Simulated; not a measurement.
# Ga, r2SCAN: a self-consistent calculation at fixed positions

Program: an electronic-structure code (development build), plane waves with its own PAW datasets. The system is an isolated atom, molecule or cluster in a periodic box.

## Input

Lengths are in Å, energies in eV and positions fractional. Keys for the starting density, mixing and convergence are left out.

```yaml
crystal:
  lattice:
    - [9.849655, 0.0, 0.0]
    - [0.0, 9.93829, 0.0]
    - [0.0, 0.0, 11.468265]
  atoms:
    - { symbol: Ga, position: [0.653998, 0.880963, 0.786734] }
kpoints:
  mp_grid: { grid: [1, 1, 1], shift: [0.0, 0.0, 0.0] }
magnetization:
  spin_polarized: false
scf:
  occupations: { method: fermi_dirac }
  lower_state_search: "off"
hamiltonian:
  pseudopotentials: { kind: paw }
  xc: r2scan
basis:
  ecutwfc: 500
```

## Result

- Free energy: -3787.1365 eV per cell, -3787.1365 eV per atom (its zero depends on the PAW datasets)
- Energy extrapolated to zero smearing: -3787.0016 eV per cell
- Valence electrons: 13
- k-points at the start of the run: 1
- Spin: not polarised

Electrons near each atom are the smooth valence density's integral over a sphere (radii in Å: Ga 1.40). The spheres may overlap, only waves up to 11 Å⁻¹ are summed, and the values aren't ionic charges.

| Atom | Electrons |
|---|---|
| Ga 1 | 11.49 |

Long-wave Fourier components of the smooth valence density, as its integral over the cell times exp(-iG·r), in electrons:

| h k l | d, Å | Re | Im |
|---|---|---|---|
| 0 0 1 | 11.468 | 2.87 | 12.2 |
| 0 1 0 | 9.938 | 9.09 | 8.44 |
| 1 0 0 | 9.850 | -7.03 | 10.2 |
| 0 1 1 | 7.511 | -5.93 | 10.4 |
| 0 1 -1 | 7.511 | 9.95 | -6.70 |
| 1 0 1 | 7.472 | -11.2 | -4.36 |
| 1 0 -1 | 7.472 | 8.06 | 8.88 |
| 1 1 0 | 6.996 | -11.6 | 2.59 |
| 1 -1 0 | 6.996 | 1.71 | 11.8 |
| 1 1 1 | 5.972 | -5.02 | -10.4 |
| 1 1 -1 | 5.972 | -0.13 | 11.5 |
| 1 -1 1 | 5.972 | -10.7 | 4.23 |
| 1 -1 -1 | 5.972 | 11.5 | 0.99 |
| 0 0 2 | 5.734 | -10.2 | 5.08 |

This state isn't known to be the ground state.
